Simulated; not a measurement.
# Pt3Mg3Nd3, revPBE: a self-consistent calculation at fixed positions

Program: an electronic-structure code (development build), plane waves with its own PAW datasets. The cell matches entry 7222780 of the Crystallography Open Database, at 0.996 times its volume per atom.

## Input

Lengths are in Å, energies in eV and positions fractional. Keys for the starting density, mixing and convergence are left out.

```yaml
crystal:
  lattice:
    - [7.47834907, 0.0, 0.0]
    - [-3.73917453, 6.47644204, 0.0]
    - [0.0, 0.0, 4.10989611]
  atoms:
    - { symbol: Pt, position: [0.3333, 0.6667, 0.5] }
    - { symbol: Pt, position: [0.6667, 0.3333, 0.5] }
    - { symbol: Mg, position: [0.2414, 0.0, 0.5] }
    - { symbol: Mg, position: [0.7586, 0.7586, 0.5] }
    - { symbol: Mg, position: [0.0, 0.2414, 0.5] }
    - { symbol: Pt, position: [0.0, 0.0, 0.0] }
    - { symbol: Nd, position: [0.58663, 0.0, 0.0], spin: 3.0 }
    - { symbol: Nd, position: [0.41337, 0.41337, 0.0], spin: 3.0 }
    - { symbol: Nd, position: [0.0, 0.58663, 0.0], spin: 3.0 }
kpoints:
  mp_grid: { grid: [3, 3, 5], shift: [0.0, 0.0, 0.5] }
magnetization:
  spin_polarized: true
scf:
  occupations: { method: fermi_dirac }
hamiltonian:
  pseudopotentials: { kind: paw }
  xc: revpbe
basis:
  ecutwfc: 420
```

## Result

- Free energy: -65398.5700 eV per cell, -7266.5078 eV per atom (its zero depends on the PAW datasets)
- Energy extrapolated to zero smearing: -65398.3455 eV per cell
- Valence electrons: 126
- k-points at the start of the run: 23 (the crystal's symmetry wasn't imposed)
- Spin: collinear
- Total spin moment of the cell: about 10.8 μB

Electrons near each atom are the smooth valence density's integral over a sphere (radii in Å: Pt 1.40, Mg 1.40, Nd 1.40). The spheres may overlap, only waves up to 11 Å⁻¹ are summed, and the values aren't ionic charges. The spin moments are the program's own, from other spheres that don't overlap.

| Atom | Electrons | Spin moment, μB |
|---|---|---|
| Pt 1 | 17.01 | -0.04 |
| Pt 2 | 17.01 | -0.04 |
| Mg 3 | 9.09 | 0.01 |
| Mg 4 | 9.09 | 0.01 |
| Mg 5 | 9.09 | 0.01 |
| Pt 6 | 17.06 | -0.02 |
| Nd 7 | 11.60 | 3.32 |
| Nd 8 | 11.60 | 3.32 |
| Nd 9 | 11.60 | 3.32 |

Long-wave Fourier components of the smooth valence density, as its integral over the cell times exp(-iG·r), in electrons:

| h k l | d, Å | Re | Im |
|---|---|---|---|
| 0 1 0 | 6.476 | 1.84 | 0.00 |
| 1 0 0 | 6.476 | 1.84 | 0.00 |
| 1 -1 0 | 6.476 | 1.82 | 0.00 |
| 0 0 1 | 4.110 | -10.8 | 0.00 |
| 1 1 0 | 3.739 | 21.6 | 1.29 |
| 1 -2 0 | 3.739 | 21.6 | 1.29 |
| 2 -1 0 | 3.739 | 21.6 | -1.29 |
| 0 1 1 | 3.470 | 10.7 | 0.00 |
| 0 1 -1 | 3.470 | 10.7 | 0.00 |
| 1 0 1 | 3.470 | 10.7 | 0.00 |
| 1 0 -1 | 3.470 | 10.7 | 0.00 |
| 1 -1 1 | 3.470 | 10.8 | 0.00 |
| 1 -1 -1 | 3.470 | 10.8 | 0.00 |
| 0 2 0 | 3.238 | 6.67 | 0.00 |

This state isn't known to be the ground state. An open f shell has many self-consistent states, and a run often ends in a higher one.
